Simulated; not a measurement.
# Th2Mg4, r2SCAN: a self-consistent calculation at fixed positions

Program: an electronic-structure code (development build), plane waves with its own PAW datasets. The cell matches entry 2310956 of the Crystallography Open Database, at 0.970 times its volume per atom.

## Input

Lengths are in Å, energies in eV and positions fractional. Keys for the starting density, mixing and convergence are left out.

```yaml
crystal:
  lattice:
    - [0.0, 4.241925, 4.241925]
    - [4.241925, 0.0, 4.241925]
    - [4.241925, 4.241925, 0.0]
  atoms:
    - { symbol: Th, position: [0.0, 0.0, 0.0] }
    - { symbol: Th, position: [0.25, 0.25, 0.25] }
    - { symbol: Mg, position: [0.625, 0.625, 0.625] }
    - { symbol: Mg, position: [0.125, 0.625, 0.625] }
    - { symbol: Mg, position: [0.625, 0.625, 0.125] }
    - { symbol: Mg, position: [0.625, 0.125, 0.625] }
kpoints:
  mp_grid: { grid: [4, 4, 4], shift: [0.0, 0.0, 0.0] }
magnetization:
  spin_polarized: false
scf:
  occupations: { method: fermi_dirac }
  lower_state_search: "off"
hamiltonian:
  pseudopotentials: { kind: paw }
  xc: r2scan
basis:
  ecutwfc: 500
```

## Result

- Free energy: -34194.8586 eV per cell, -5699.1431 eV per atom (its zero depends on the PAW datasets)
- Energy extrapolated to zero smearing: -34194.7925 eV per cell
- Valence electrons: 64
- k-points at the start of the run: 8
- Spin: not polarised

Electrons near each atom are the smooth valence density's integral over a sphere (radii in Å: Th 1.40, Mg 1.40). The spheres may overlap, only waves up to 11 Å⁻¹ are summed, and the values aren't ionic charges.

| Atom | Electrons |
|---|---|
| Th 1 | 8.48 |
| Th 2 | 8.48 |
| Mg 3 | 9.00 |
| Mg 4 | 9.00 |
| Mg 5 | 9.00 |
| Mg 6 | 9.00 |

Long-wave Fourier components of the smooth valence density, as its integral over the cell times exp(-iG·r), in electrons:

| h k l | d, Å | Re | Im |
|---|---|---|---|
| 0 0 1 | 4.898 | -4.56 | 4.56 |
| 0 1 0 | 4.898 | -4.56 | 4.56 |
| 1 0 0 | 4.898 | -4.56 | 4.56 |
| 1 1 1 | 4.898 | -4.56 | -4.56 |
| 0 1 -1 | 2.999 | 7.30 | 0.00 |
| 1 0 -1 | 2.999 | 7.30 | 0.00 |
| 1 1 2 | 2.999 | 7.30 | 0.00 |
| 1 2 1 | 2.999 | 7.30 | 0.00 |
| 1 -1 0 | 2.999 | 7.30 | 0.00 |
| 2 1 1 | 2.999 | 7.30 | 0.00 |
| 0 1 2 | 2.558 | 11.9 | 11.9 |
| 0 2 1 | 2.558 | 11.9 | 11.9 |
| 1 0 2 | 2.558 | 11.9 | 11.9 |
| 1 1 -1 | 2.558 | 11.9 | -11.9 |

This state isn't known to be the ground state.
